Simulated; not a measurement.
# Se4Cl4Hg6, PBE: a self-consistent calculation at fixed positions

Program: an electronic-structure code (development build), plane waves with its own PAW datasets. The cell matches entry 1538505 of the Crystallography Open Database, at 1.035 times its volume per atom.

## Input

Lengths are in Å, energies in eV and positions fractional. Keys for the starting density, mixing and convergence are left out.

```yaml
crystal:
  lattice:
    - [-4.582553, 4.582553, 4.582553]
    - [4.582553, -4.582553, 4.582553]
    - [4.582553, 4.582553, -4.582553]
  atoms:
    - { symbol: Se, position: [0.548, 0.548, 0.548] }
    - { symbol: Se, position: [0.5, 0.0, 0.952] }
    - { symbol: Se, position: [0.952, 0.5, 0.0] }
    - { symbol: Se, position: [0.0, 0.952, 0.5] }
    - { symbol: Cl, position: [0.028, 0.028, 0.028] }
    - { symbol: Cl, position: [0.5, 0.0, 0.472] }
    - { symbol: Cl, position: [0.472, 0.5, 0.0] }
    - { symbol: Cl, position: [0.0, 0.472, 0.5] }
    - { symbol: Hg, position: [0.25, 0.555, 0.305] }
    - { symbol: Hg, position: [0.75, 0.945, 0.195] }
    - { symbol: Hg, position: [0.305, 0.25, 0.555] }
    - { symbol: Hg, position: [0.195, 0.75, 0.945] }
    - { symbol: Hg, position: [0.555, 0.305, 0.25] }
    - { symbol: Hg, position: [0.945, 0.195, 0.75] }
kpoints:
  mp_grid: { grid: [3, 3, 3], shift: [0.0, 0.0, 0.0] }
magnetization:
  spin_polarized: false
scf:
  occupations: { method: fermi_dirac }
  lower_state_search: "off"
hamiltonian:
  pseudopotentials: { kind: paw }
  xc: pbe
basis:
  ecutwfc: 420
```

## Result

- Free energy: -109081.1416 eV per cell, -7791.5101 eV per atom (its zero depends on the PAW datasets)
- Energy extrapolated to zero smearing: -109081.1416 eV per cell
- Valence electrons: 212
- k-points at the start of the run: 4
- Spin: not polarised

Electrons near each atom are the smooth valence density's integral over a sphere (radii in Å: Se 1.40, Cl 1.28, Hg 1.40). The spheres may overlap, only waves up to 11 Å⁻¹ are summed, and the values aren't ionic charges.

| Atom | Electrons |
|---|---|
| Se 1 | 15.00 |
| Se 2 | 15.00 |
| Se 3 | 15.00 |
| Se 4 | 15.00 |
| Cl 5 | 6.16 |
| Cl 6 | 6.16 |
| Cl 7 | 6.16 |
| Cl 8 | 6.16 |
| Hg 9 | 18.54 |
| Hg 10 | 18.54 |
| Hg 11 | 18.54 |
| Hg 12 | 18.54 |
| Hg 13 | 18.54 |
| Hg 14 | 18.54 |

Long-wave Fourier components of the smooth valence density, as its integral over the cell times exp(-iG·r), in electrons:

| h k l | d, Å | Re | Im |
|---|---|---|---|
| 0 0 1 | 6.481 | 0.00 | -15.0 |
| 0 1 0 | 6.481 | 0.00 | -15.0 |
| 0 1 -1 | 6.481 | 0.00 | 15.0 |
| 1 0 0 | 6.481 | 0.00 | -15.0 |
| 1 0 -1 | 6.481 | 0.00 | -15.0 |
| 1 -1 0 | 6.481 | 0.00 | 15.0 |
| 1 1 -1 | 4.583 | -54.5 | 0.00 |
| 1 -1 1 | 4.583 | -54.5 | 0.00 |
| 1 -1 -1 | 4.583 | -54.5 | 0.00 |
| 0 1 1 | 3.742 | 16.0 | 28.7 |
| 0 1 -2 | 3.742 | 16.0 | 28.7 |
| 0 2 -1 | 3.742 | -16.0 | 28.7 |
| 1 0 1 | 3.742 | 16.0 | 28.7 |
| 1 0 -2 | 3.742 | -16.0 | -28.7 |

This state isn't known to be the ground state.
